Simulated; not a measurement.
# H3Cl3Te2Zr2, RPBE: a self-consistent calculation at fixed positions

Program: an electronic-structure code (development build), plane waves with its own PAW datasets. The cell is a stack of two films. It was generated, and needn't be a real material.

## Input

Lengths are in Å, energies in eV and positions fractional. Keys for the starting density, mixing and convergence are left out.

```yaml
crystal:
  lattice:
    - [3.84054, -0.028288, 0.026205]
    - [1.89577, 3.351783, 0.034676]
    - [0.111538, 0.106031, 16.117154]
  atoms:
    - { symbol: H, position: [0.532383, 0.543268, 0.131074] }
    - { symbol: H, position: [0.866812, 0.869395, 0.320158] }
    - { symbol: H, position: [0.195226, 0.197706, 0.511864] }
    - { symbol: Cl, position: [0.797258, 0.920532, 0.045767] }
    - { symbol: Cl, position: [0.201605, 0.199623, 0.236401] }
    - { symbol: Cl, position: [0.52759, 0.565934, 0.412486] }
    - { symbol: Te, position: [0.296114, 1.2e-05, 0.827751] }
    - { symbol: Te, position: [0.647033, 0.349542, 0.63708] }
    - { symbol: Zr, position: [0.932248, 0.726237, 0.750643] }
    - { symbol: Zr, position: [0.974402, 0.715749, 0.935649] }
kpoints:
  mp_grid: { grid: [5, 5, 2], shift: [0.0, 0.0, 0.0] }
magnetization:
  spin_polarized: false
scf:
  occupations: { method: fermi_dirac }
  lower_state_search: "off"
hamiltonian:
  pseudopotentials: { kind: paw }
  xc: rpbe
basis:
  ecutwfc: 420
```

## Result

- Free energy: -25648.3579 eV per cell, -2564.8358 eV per atom (its zero depends on the PAW datasets)
- Energy extrapolated to zero smearing: -25648.2473 eV per cell
- Valence electrons: 80
- k-points at the start of the run: 26
- Spin: not polarised

Electrons near each atom are the smooth valence density's integral over a sphere (radii in Å: H 0.66, Cl 1.28, Te 1.40, Zr 1.40). The spheres may overlap, only waves up to 11 Å⁻¹ are summed, and the values aren't ionic charges.

| Atom | Electrons |
|---|---|
| H 1 | 0.43 |
| H 2 | 0.32 |
| H 3 | 0.40 |
| Cl 4 | 6.67 |
| Cl 5 | 5.95 |
| Cl 6 | 5.96 |
| Te 7 | 14.75 |
| Te 8 | 14.11 |
| Zr 9 | 10.60 |
| Zr 10 | 10.81 |

Long-wave Fourier components of the smooth valence density, as its integral over the cell times exp(-iG·r), in electrons:

| h k l | d, Å | Re | Im |
|---|---|---|---|
| 0 0 1 | 16.115 | 8.40 | 28.0 |
| 0 0 2 | 8.057 | -11.6 | 6.29 |
| 0 0 3 | 5.372 | 2.99 | 0.42 |
| 0 0 4 | 4.029 | -4.46 | 1.03 |
| 0 1 0 | 3.365 | 2.98 | 4.76 |
| 1 0 0 | 3.357 | 2.05 | 2.95 |
| 1 1 0 | 3.314 | 0.56 | 1.47 |
| 0 1 1 | 3.303 | 8.33 | 14.9 |
| 1 0 1 | 3.290 | 9.76 | -3.44 |
| 0 1 -1 | 3.286 | 17.8 | 9.19 |
| 1 0 -1 | 3.283 | 14.9 | -7.64 |
| 1 1 1 | 3.258 | -14.5 | 8.05 |
| 1 1 -1 | 3.235 | -11.3 | 4.28 |
| 0 0 5 | 3.223 | 12.0 | -12.4 |

This state isn't known to be the ground state.
